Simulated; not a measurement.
# ZnWO6Sr2, r2SCAN: a self-consistent calculation at fixed positions

Program: an electronic-structure code (development build), plane waves with its own PAW datasets. The cell is strained, with displaced atoms. It was generated, and needn't be a real material.

## Input

Lengths are in Å, energies in eV and positions fractional. Keys for the starting density, mixing and convergence are left out.

```yaml
crystal:
  lattice:
    - [-0.025069, 4.043013, 4.049264]
    - [3.968082, 0.01225, 4.011945]
    - [3.963388, 4.000999, 0.016945]
  atoms:
    - { symbol: Zn, position: [0.526869, 0.493563, 0.496129] }
    - { symbol: W, position: [0.99091, 0.00038, 0.000262] }
    - { symbol: O, position: [0.731546, 0.282111, 0.263741] }
    - { symbol: O, position: [0.274048, 0.737976, 0.261507] }
    - { symbol: O, position: [0.274171, 0.743716, 0.74296] }
    - { symbol: O, position: [0.713584, 0.279695, 0.72941] }
    - { symbol: O, position: [0.292174, 0.268421, 0.738624] }
    - { symbol: O, position: [0.714167, 0.729755, 0.276953] }
    - { symbol: Sr, position: [0.226225, 0.272942, 0.237402] }
    - { symbol: Sr, position: [0.717959, 0.751246, 0.773114] }
kpoints:
  mp_grid: { grid: [4, 4, 4], shift: [0.5, 0.0, 0.0] }
magnetization:
  spin_polarized: false
scf:
  occupations: { method: fermi_dirac }
  lower_state_search: "off"
hamiltonian:
  pseudopotentials: { kind: paw }
  xc: r2scan
basis:
  ecutwfc: 500
```

## Result

- Free energy: -24248.1250 eV per cell, -2424.8125 eV per atom (its zero depends on the PAW datasets)
- Energy extrapolated to zero smearing: -24248.1084 eV per cell
- Valence electrons: 82
- k-points at the start of the run: 32
- Spin: not polarised

Electrons near each atom are the smooth valence density's integral over a sphere (radii in Å: Zn 1.40, W 1.40, O 0.95, Sr 1.40). The spheres may overlap, only waves up to 11 Å⁻¹ are summed, and the values aren't ionic charges.

| Atom | Electrons |
|---|---|
| Zn 1 | 14.16 |
| W 2 | 12.02 |
| O 3 | 5.73 |
| O 4 | 5.65 |
| O 5 | 5.68 |
| O 6 | 5.76 |
| O 7 | 5.66 |
| O 8 | 5.75 |
| Sr 9 | 8.01 |
| Sr 10 | 8.01 |

Long-wave Fourier components of the smooth valence density, as its integral over the cell times exp(-iG·r), in electrons:

| h k l | d, Å | Re | Im |
|---|---|---|---|
| 1 0 0 | 4.665 | -6.26 | 2.16 |
| 1 1 1 | 4.626 | -5.05 | 1.67 |
| 0 1 0 | 4.608 | -4.86 | -0.22 |
| 0 0 1 | 4.601 | -1.48 | -0.27 |
| 1 1 0 | 4.022 | 17.4 | -3.01 |
| 1 0 1 | 4.016 | 17.2 | -4.41 |
| 0 1 1 | 3.978 | 17.1 | 2.22 |
| 2 1 1 | 2.861 | 15.6 | -0.34 |
| 1 -1 0 | 2.837 | 14.9 | -0.69 |
| 1 0 -1 | 2.835 | 14.9 | 0.43 |
| 0 1 -1 | 2.823 | 14.9 | -0.51 |
| 1 2 1 | 2.821 | 15.4 | 1.55 |
| 1 1 2 | 2.816 | 14.8 | -0.11 |
| 2 1 0 | 2.437 | 0.55 | 2.98 |

This state isn't known to be the ground state.
